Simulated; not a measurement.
# Y2O2Br2, a composed functional: a self-consistent calculation at fixed positions

Program: an electronic-structure code (development build), plane waves with its own PAW datasets. The cell is a known structure type with other elements put in, at an estimated volume. It was generated, and needn't be a real material.

## Input

Lengths are in Å, energies in eV and positions fractional. Keys for the starting density, mixing and convergence are left out.

```yaml
crystal:
  lattice:
    - [4.016163, 0.0, 0.0]
    - [0.0, 4.016163, 0.0]
    - [0.0, 0.0, 6.788273]
  atoms:
    - { symbol: "Y", position: [0.0, 0.5, 0.18] }
    - { symbol: "Y", position: [0.5, 0.0, 0.82] }
    - { symbol: O, position: [0.0, 0.0, 0.0] }
    - { symbol: O, position: [0.5, 0.5, 0.0] }
    - { symbol: Br, position: [0.0, 0.5, 0.64] }
    - { symbol: Br, position: [0.5, 0.0, 0.36] }
kpoints:
  mp_grid: { grid: [5, 5, 3], shift: [0.5, 0.5, 0.5] }
magnetization:
  spin_polarized: false
scf:
  occupations: { method: gaussian, width: 0.083 }
  lower_state_search: "off"
hamiltonian:
  pseudopotentials: { kind: paw }
  xc:
    exchange: { pbe: { weight: 1.0, kappa: 0.829, mu: 0.1541 } }
    correlation: pbe
basis:
  ecutwfc: 420
```

## Result

- Free energy: -14247.1552 eV per cell, -2374.5259 eV per atom (its zero depends on the PAW datasets)
- Energy extrapolated to zero smearing: -14247.1552 eV per cell
- Valence electrons: 48
- k-points at the start of the run: 12
- Spin: not polarised

Electrons near each atom are the smooth valence density's integral over a sphere (radii in Å: Y 1.40, O 0.95, Br 1.40). The spheres may overlap, only waves up to 11 Å⁻¹ are summed, and the values aren't ionic charges.

| Atom | Electrons |
|---|---|
| Y 1 | 8.83 |
| Y 2 | 8.83 |
| O 3 | 5.66 |
| O 4 | 5.66 |
| Br 5 | 6.16 |
| Br 6 | 6.16 |

Long-wave Fourier components of the smooth valence density, as its integral over the cell times exp(-iG·r), in electrons:

| h k l | d, Å | Re | Im |
|---|---|---|---|
| 0 0 1 | 6.788 | 11.9 | 0.00 |
| 0 1 1 | 3.457 | 0.00 | 5.36 |
| 0 1 -1 | 3.457 | 0.00 | -5.36 |
| 1 0 1 | 3.457 | 0.00 | -5.36 |
| 1 0 -1 | 3.457 | 0.00 | 5.36 |
| 0 0 2 | 3.394 | 1.02 | 0.00 |
| 1 1 0 | 2.840 | -6.18 | 0.00 |
| 1 -1 0 | 2.840 | -6.18 | 0.00 |
| 1 1 1 | 2.620 | 7.21 | 0.00 |
| 1 1 -1 | 2.620 | 7.21 | 0.00 |
| 1 -1 1 | 2.620 | 7.21 | 0.00 |
| 1 -1 -1 | 2.620 | 7.21 | 0.00 |
| 0 1 2 | 2.592 | 0.00 | 10.9 |
| 0 1 -2 | 2.592 | 0.00 | -10.9 |

This state isn't known to be the ground state.
